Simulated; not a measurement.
# Hg2In4, a composed functional: a self-consistent calculation at fixed positions

Program: an electronic-structure code (development build), plane waves with its own PAW datasets. The cell is a known structure type with other elements put in, at an estimated volume. It was generated, and needn't be a real material.

## Input

Lengths are in Å, energies in eV and positions fractional. Keys for the starting density, mixing and convergence are left out.

```yaml
crystal:
  lattice:
    - [0.0, 0.0, 5.913034]
    - [3.677914, -3.677914, 2.956517]
    - [3.677914, 3.677914, -2.956517]
  atoms:
    - { symbol: Hg, position: [0.25, 0.0, 0.0] }
    - { symbol: Hg, position: [0.75, 0.0, 0.0] }
    - { symbol: In, position: [0.6581, 0.5, 0.8162] }
    - { symbol: In, position: [0.1581, 0.1838, 0.5] }
    - { symbol: In, position: [0.3419, 0.5, 0.1838] }
    - { symbol: In, position: [0.8419, 0.8162, 0.5] }
kpoints:
  mp_grid: { grid: [3, 2, 2], shift: [0, 0, 0] }
magnetization:
  spin_polarized: false
scf:
  occupations: { method: gaussian, width: 0.1887 }
hamiltonian:
  pseudopotentials: { kind: paw }
  xc:
    exchange: pbe
    correlation: pbe
    exx: { coeff: 0.217, omega: 0.339 }
basis:
  ecutwfc: 420
```

## Result

The hybrid ran on the mesh above. Its free energy and density were then corrected to a 4×4×4 mesh, by adding the change that a PBE run showed between the two meshes.

- Free energy: -50037.1206 eV per cell, -8339.5201 eV per atom (its zero depends on the PAW datasets)
- Valence electrons: 92
- k-points at the start of the run: 6
- Spin: not polarised

Electrons near each atom are the smooth valence density's integral over a sphere (radii in Å: Hg 1.40, In 1.40). The spheres may overlap, only waves up to 11 Å⁻¹ are summed, and the values aren't ionic charges.

| Atom | Electrons |
|---|---|
| Hg 1 | 18.63 |
| Hg 2 | 18.63 |
| In 3 | 11.32 |
| In 4 | 11.32 |
| In 5 | 11.32 |
| In 6 | 11.32 |

Long-wave Fourier components of the smooth valence density, as its integral over the cell times exp(-iG·r), in electrons:

| h k l | d, Å | Re | Im |
|---|---|---|---|
| 0 0 1 | 5.201 | 21.2 | 0.00 |
| 0 1 0 | 5.201 | 21.2 | 0.00 |
| 0 1 1 | 3.678 | 14.7 | 0.00 |
| 0 1 -1 | 3.678 | 14.7 | 0.00 |
| 2 1 -1 | 2.957 | 5.03 | 0.00 |
| 1 0 1 | 2.875 | -22.2 | 0.00 |
| 1 0 -2 | 2.875 | 22.2 | 0.00 |
| 1 1 1 | 2.875 | 22.2 | 0.00 |
| 1 1 -2 | 2.875 | -22.2 | 0.00 |
| 1 2 0 | 2.875 | -22.2 | 0.00 |
| 1 2 -1 | 2.875 | 22.2 | 0.00 |
| 1 -1 0 | 2.875 | 22.2 | 0.00 |
| 1 -1 -1 | 2.875 | -22.2 | 0.00 |
| 0 0 2 | 2.601 | 26.1 | 0.00 |

This state isn't known to be the ground state.
